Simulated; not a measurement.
# LuZn, PBE: a self-consistent calculation at fixed positions

Program: an electronic-structure code (development build), plane waves with its own PAW datasets. The cell is a known structure type with other elements put in, at an estimated volume. It was generated, and needn't be a real material.

## Input

Lengths are in Å, energies in eV and positions fractional. Keys for the starting density, mixing and convergence are left out.

```yaml
crystal:
  lattice:
    - [3.527466, 0.0, 0.0]
    - [0.0, 3.527466, 0.0]
    - [0.0, 0.0, 3.527466]
  atoms:
    - { symbol: Lu, position: [0.0, 0.0, 0.0] }
    - { symbol: Zn, position: [0.5, 0.5, 0.5] }
kpoints:
  mp_grid: { grid: [5, 5, 5], shift: [0.5, 0.5, 0.5] }
magnetization:
  spin_polarized: false
scf:
  occupations: { method: gaussian, width: 0.0148 }
  lower_state_search: "off"
hamiltonian:
  pseudopotentials: { kind: paw }
  xc: pbe
basis:
  ecutwfc: 420
```

## Result

- Free energy: -18052.1141 eV per cell, -9026.0570 eV per atom (its zero depends on the PAW datasets)
- Energy extrapolated to zero smearing: -18052.1131 eV per cell
- Valence electrons: 37
- k-points at the start of the run: 10
- Spin: not polarised

Electrons near each atom are the smooth valence density's integral over a sphere (radii in Å: Lu 1.40, Zn 1.40). The spheres may overlap, only waves up to 11 Å⁻¹ are summed, and the values aren't ionic charges.

| Atom | Electrons |
|---|---|
| Lu 1 | 22.87 |
| Zn 2 | 11.34 |

Long-wave Fourier components of the smooth valence density, as its integral over the cell times exp(-iG·r), in electrons:

| h k l | d, Å | Re | Im |
|---|---|---|---|
| 0 0 1 | 3.527 | 9.44 | 0.00 |
| 0 1 0 | 3.527 | 9.44 | 0.00 |
| 1 0 0 | 3.527 | 9.44 | 0.00 |
| 0 1 1 | 2.494 | 22.7 | 0.00 |
| 0 1 -1 | 2.494 | 22.7 | 0.00 |
| 1 0 1 | 2.494 | 22.7 | 0.00 |
| 1 0 -1 | 2.494 | 22.7 | 0.00 |
| 1 1 0 | 2.494 | 22.7 | 0.00 |
| 1 -1 0 | 2.494 | 22.7 | 0.00 |
| 1 1 1 | 2.037 | 6.49 | 0.00 |
| 1 1 -1 | 2.037 | 6.49 | 0.00 |
| 1 -1 1 | 2.037 | 6.49 | 0.00 |
| 1 -1 -1 | 2.037 | 6.49 | 0.00 |
| 0 0 2 | 1.764 | 16.6 | 0.00 |

This state isn't known to be the ground state.
